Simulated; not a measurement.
# Ta2O9SrBa3, r2SCAN: a self-consistent calculation at fixed positions

Program: an electronic-structure code (development build), plane waves with its own PAW datasets. The cell is disordered. It was generated, and needn't be a real material.

## Input

Lengths are in Å, energies in eV and positions fractional. Keys for the starting density, mixing and convergence are left out.

```yaml
crystal:
  lattice:
    - [5.913714, -0.528651, -0.360176]
    - [0.18742, 6.191028, 0.320172]
    - [-0.348103, -0.845425, 6.304318]
  atoms:
    - { symbol: Ta, position: [0.017898, 0.114171, 0.107264] }
    - { symbol: Ta, position: [0.273374, 0.243016, 0.772592] }
    - { symbol: O, position: [0.063076, 0.741152, 0.475732] }
    - { symbol: O, position: [0.49085, 0.136599, 0.520457] }
    - { symbol: O, position: [0.003313, 0.754996, 0.990045] }
    - { symbol: O, position: [0.226923, 0.009632, 0.4368] }
    - { symbol: O, position: [0.269332, 0.431263, 0.093459] }
    - { symbol: O, position: [0.12922, 0.586503, 0.791311] }
    - { symbol: Sr, position: [0.703073, 0.470733, 0.010087] }
    - { symbol: Ba, position: [0.47131, 0.758835, 0.642479] }
    - { symbol: O, position: [0.42659, 0.326739, 0.285392] }
    - { symbol: O, position: [0.246866, 0.437206, 0.435189] }
    - { symbol: O, position: [0.104018, 0.566065, 0.250663] }
    - { symbol: Ba, position: [0.839675, 0.384532, 0.509461] }
    - { symbol: Ba, position: [0.51754, 0.946174, 0.15994] }
kpoints:
  mp_grid: { grid: [3, 3, 3], shift: [0.5, 0.0, 0.5] }
magnetization:
  spin_polarized: false
scf:
  occupations: { method: fermi_dirac }
  lower_state_search: "off"
hamiltonian:
  pseudopotentials: { kind: paw }
  xc: r2scan
basis:
  ecutwfc: 500
```

## Result

- Free energy: -46429.7018 eV per cell, -3095.3135 eV per atom (its zero depends on the PAW datasets)
- Energy extrapolated to zero smearing: -46429.5396 eV per cell
- Valence electrons: 120
- k-points at the start of the run: 14
- Spin: not polarised

Electrons near each atom are the smooth valence density's integral over a sphere (radii in Å: Ta 1.40, O 0.95, Sr 1.40, Ba 1.40). The spheres may overlap, only waves up to 11 Å⁻¹ are summed, and the values aren't ionic charges.

| Atom | Electrons |
|---|---|
| Ta 1 | 10.99 |
| Ta 2 | 11.05 |
| O 3 | 5.47 |
| O 4 | 5.67 |
| O 5 | 5.49 |
| O 6 | 5.53 |
| O 7 | 5.60 |
| O 8 | 5.54 |
| Sr 9 | 8.27 |
| Ba 10 | 7.53 |
| O 11 | 5.59 |
| O 12 | 5.61 |
| O 13 | 5.48 |
| Ba 14 | 7.58 |
| Ba 15 | 7.55 |

Long-wave Fourier components of the smooth valence density, as its integral over the cell times exp(-iG·r), in electrons:

| h k l | d, Å | Re | Im |
|---|---|---|---|
| 0 0 1 | 6.311 | -1.02 | -9.20 |
| 0 1 0 | 6.165 | -10.8 | -12.1 |
| 1 0 0 | 5.902 | 5.13 | -27.5 |
| 0 1 -1 | 4.623 | 2.00 | 2.53 |
| 1 0 -1 | 4.564 | 7.52 | 10.8 |
| 1 -1 0 | 4.423 | -0.89 | -7.24 |
| 0 1 1 | 4.224 | -5.35 | -2.37 |
| 1 1 0 | 4.120 | -11.4 | 9.87 |
| 1 0 1 | 4.095 | 9.28 | 4.15 |
| 1 1 -1 | 3.686 | -0.64 | 3.76 |
| 1 -1 -1 | 3.650 | 11.1 | 5.15 |
| 1 -1 1 | 3.594 | 13.7 | 4.90 |
| 1 1 1 | 3.254 | 8.27 | -6.35 |
| 0 0 2 | 3.155 | 10.2 | -5.51 |

This state isn't known to be the ground state.
